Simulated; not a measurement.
# Cs2Cl6Au2, r2SCAN: a self-consistent calculation at fixed positions

Program: an electronic-structure code (development build), plane waves with its own PAW datasets. The cell is strained, with displaced atoms. It was generated, and needn't be a real material.

## Input

Lengths are in Å, energies in eV and positions fractional. Keys for the starting density, mixing and convergence are left out.

```yaml
crystal:
  lattice:
    - [-3.610106, 3.616143, 5.051181]
    - [3.624393, -3.617009, 5.062047]
    - [3.550821, 3.557724, -5.051802]
  atoms:
    - { symbol: Cs, position: [0.779764, 0.205305, 0.485338] }
    - { symbol: Cs, position: [0.254286, 0.746532, 0.498187] }
    - { symbol: Cl, position: [0.260856, 0.269274, 0.564388] }
    - { symbol: Cl, position: [0.258598, 0.718193, 0.021432] }
    - { symbol: Cl, position: [0.727461, 0.73988, 0.486779] }
    - { symbol: Cl, position: [0.73507, 0.276357, 0.99849] }
    - { symbol: Au, position: [0.550276, 0.546226, 0.091059] }
    - { symbol: Cl, position: [0.183145, 0.176441, 0.98267] }
    - { symbol: Cl, position: [0.812784, 0.811447, 0.022597] }
    - { symbol: Au, position: [0.020396, 0.988014, 0.99048] }
kpoints:
  mp_grid: { grid: [3, 3, 4], shift: [0.5, 0.0, 0.5] }
magnetization:
  spin_polarized: false
scf:
  occupations: { method: gaussian, width: 0.0192 }
  lower_state_search: "off"
hamiltonian:
  pseudopotentials: { kind: paw }
  xc: r2scan
basis:
  ecutwfc: 500
```

## Result

- Free energy: -44206.6300 eV per cell, -4420.6630 eV per atom (its zero depends on the PAW datasets)
- Energy extrapolated to zero smearing: -44206.6300 eV per cell
- Valence electrons: 98
- k-points at the start of the run: 18
- Spin: not polarised

Electrons near each atom are the smooth valence density's integral over a sphere (radii in Å: Cs 1.40, Cl 1.28, Au 1.40). The spheres may overlap, only waves up to 11 Å⁻¹ are summed, and the values aren't ionic charges.

| Atom | Electrons |
|---|---|
| Cs 1 | 6.70 |
| Cs 2 | 6.69 |
| Cl 3 | 6.20 |
| Cl 4 | 6.26 |
| Cl 5 | 6.71 |
| Cl 6 | 6.25 |
| Au 7 | 18.19 |
| Cl 8 | 7.29 |
| Cl 9 | 6.51 |
| Au 10 | 18.88 |

Long-wave Fourier components of the smooth valence density, as the integral over the cell of the density times exp(-iG·r), in electrons:

| h k l | d, Å | Re | Im |
|---|---|---|---|
| 0 1 0 | 5.859 | 3.95 | 6.23 |
| 0 1 -1 | 5.851 | -1.74 | -4.61 |
| 1 0 0 | 5.850 | 4.31 | 2.82 |
| 1 0 -1 | 5.844 | 0.38 | -7.07 |
| 1 -1 0 | 5.115 | 31.5 | -0.22 |
| 1 1 -1 | 5.057 | 32.8 | 0.15 |
| 0 0 1 | 5.031 | 28.5 | -7.28 |
| 0 2 -1 | 3.600 | 28.5 | 2.58 |
| 2 0 -1 | 3.592 | 26.6 | -6.17 |
| 1 -1 -1 | 3.587 | 23.5 | -1.51 |
| 1 -1 1 | 3.587 | 24.0 | -10.1 |
| 1 1 0 | 3.570 | 26.3 | -7.98 |
| 1 1 -2 | 3.563 | 25.5 | 2.11 |
| 1 -2 0 | 3.079 | 3.71 | -5.90 |

This state isn't known to be the ground state.
